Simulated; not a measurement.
# Hg2Se2, r2SCAN: a self-consistent calculation at fixed positions

Program: an electronic-structure code (development build), plane waves with its own PAW datasets. The cell is a known structure type with other elements put in, then strained and with its atoms displaced. It was generated, and needn't be a real material.

## Input

Lengths are in Å, energies in eV and positions fractional. Keys for the starting density, mixing and convergence are left out.

```yaml
crystal:
  lattice:
    - [0.074542, 4.532128, -0.00652]
    - [4.480095, 0.074542, -0.009611]
    - [2.289026, 2.311277, -5.516917]
  atoms:
    - { symbol: Hg, position: [0.099983, 0.206874, 0.741491] }
    - { symbol: Hg, position: [0.829203, 0.952523, 0.213972] }
    - { symbol: Se, position: [0.351779, 0.451606, 0.242401] }
    - { symbol: Se, position: [0.541221, 0.632396, 0.722493] }
kpoints:
  mp_grid: { grid: [4, 4, 3], shift: [0.5, 0.0, 0.0] }
magnetization:
  spin_polarized: false
scf:
  occupations: { method: fermi_dirac, width: 0.0305 }
  lower_state_search: "off"
hamiltonian:
  pseudopotentials: { kind: paw }
  xc: r2scan
basis:
  ecutwfc: 500
```

## Result

- Free energy: -38611.2151 eV per cell, -9652.8038 eV per atom (its zero depends on the PAW datasets)
- Energy extrapolated to zero smearing: -38611.2106 eV per cell
- Valence electrons: 72
- k-points at the start of the run: 24
- Spin: not polarised

Electrons near each atom are the smooth valence density's integral over a sphere (radii in Å: Hg 1.40, Se 1.40). The spheres may overlap, only waves up to 11 Å⁻¹ are summed, and the values aren't ionic charges.

| Atom | Electrons |
|---|---|
| Hg 1 | 18.54 |
| Hg 2 | 18.49 |
| Se 3 | 14.75 |
| Se 4 | 14.77 |

Long-wave Fourier components of the smooth valence density, as the integral over the cell of the density times exp(-iG·r), in electrons:

| h k l | d, Å | Re | Im |
|---|---|---|---|
| 0 0 1 | 5.509 | 1.20 | 0.20 |
| 1 0 1 | 4.194 | 11.5 | 3.17 |
| 1 0 0 | 4.186 | -0.26 | -2.53 |
| 0 1 1 | 4.155 | 9.99 | -6.49 |
| 0 1 0 | 4.143 | -2.07 | -4.64 |
| 1 1 1 | 3.239 | 45.7 | 0.08 |
| 1 -1 0 | 3.133 | 37.7 | 29.6 |
| 1 0 2 | 2.857 | 5.06 | 3.93 |
| 1 0 -1 | 2.849 | -3.97 | 1.52 |
| 0 1 2 | 2.846 | 5.90 | 2.11 |
| 0 1 -1 | 2.834 | -0.98 | 4.78 |
| 1 1 2 | 2.798 | -4.18 | -3.02 |
| 1 1 0 | 2.786 | 6.39 | 1.06 |
| 0 0 2 | 2.754 | -41.8 | -10.8 |

This state isn't known to be the ground state.
